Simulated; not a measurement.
# C2IN2S2, PBE: a self-consistent calculation at fixed positions

Program: an electronic-structure code (development build), plane waves with its own PAW datasets. The cell is disordered. It was generated, and needn't be a real material.

## Input

Lengths are in Å, energies in eV and positions fractional. Keys for the starting density, mixing and convergence are left out.

```yaml
crystal:
  lattice:
    - [5.24048, -0.60493, -0.078535]
    - [0.278652, 6.17475, -0.659851]
    - [0.375965, 0.302967, 5.096106]
  atoms:
    - { symbol: C, position: [0.330551, 0.086229, 0.791167] }
    - { symbol: C, position: [0.783085, 0.970679, 0.644551] }
    - { symbol: I, position: [0.902143, 0.241994, 0.155484] }
    - { symbol: "N", position: [0.309666, 0.476432, 0.467799] }
    - { symbol: "N", position: [0.011554, 0.715059, 0.919768] }
    - { symbol: S, position: [0.493172, 0.555194, 0.950405] }
    - { symbol: S, position: [0.373699, 0.938433, 0.288389] }
kpoints:
  mp_grid: { grid: [4, 3, 4], shift: [0.0, 0.0, 0.0] }
magnetization:
  spin_polarized: false
scf:
  occupations: { method: fermi_dirac }
  lower_state_search: "off"
hamiltonian:
  pseudopotentials: { kind: paw }
  xc: pbe
basis:
  ecutwfc: 420
```

## Result

- Free energy: -10560.3800 eV per cell, -1508.6257 eV per atom (its zero depends on the PAW datasets)
- Energy extrapolated to zero smearing: -10560.2249 eV per cell
- Valence electrons: 47
- k-points at the start of the run: 26
- Spin: not polarised

Electrons near each atom are the smooth valence density's integral over a sphere (radii in Å: C 1.06, I 1.40, N 1.02, S 1.32). The spheres may overlap, only waves up to 11 Å⁻¹ are summed, and the values aren't ionic charges.

| Atom | Electrons |
|---|---|
| C 1 | 2.84 |
| C 2 | 2.83 |
| I 3 | 14.76 |
| N 4 | 4.05 |
| N 5 | 4.05 |
| S 6 | 4.67 |
| S 7 | 4.73 |

Long-wave Fourier components of the smooth valence density, as its integral over the cell times exp(-iG·r), in electrons:

| h k l | d, Å | Re | Im |
|---|---|---|---|
| 0 1 0 | 6.197 | 1.46 | -8.49 |
| 1 0 0 | 5.258 | 5.63 | 0.60 |
| 0 0 1 | 5.108 | 9.18 | -7.58 |
| 1 -1 0 | 4.146 | -4.67 | 9.86 |
| 0 1 -1 | 4.022 | 8.47 | -2.72 |
| 1 1 0 | 3.885 | 7.46 | -4.88 |
| 0 1 1 | 3.866 | -11.5 | -2.82 |
| 1 0 1 | 3.756 | 9.67 | -0.09 |
| 1 0 -1 | 3.578 | 3.62 | 10.4 |
| 1 -1 1 | 3.327 | 5.76 | 6.89 |
| 1 -1 -1 | 3.121 | -11.6 | -8.81 |
| 1 1 1 | 3.108 | -5.91 | -12.3 |
| 0 2 0 | 3.098 | -3.21 | -2.46 |
| 1 1 -1 | 3.077 | 14.7 | -0.87 |

This state isn't known to be the ground state.
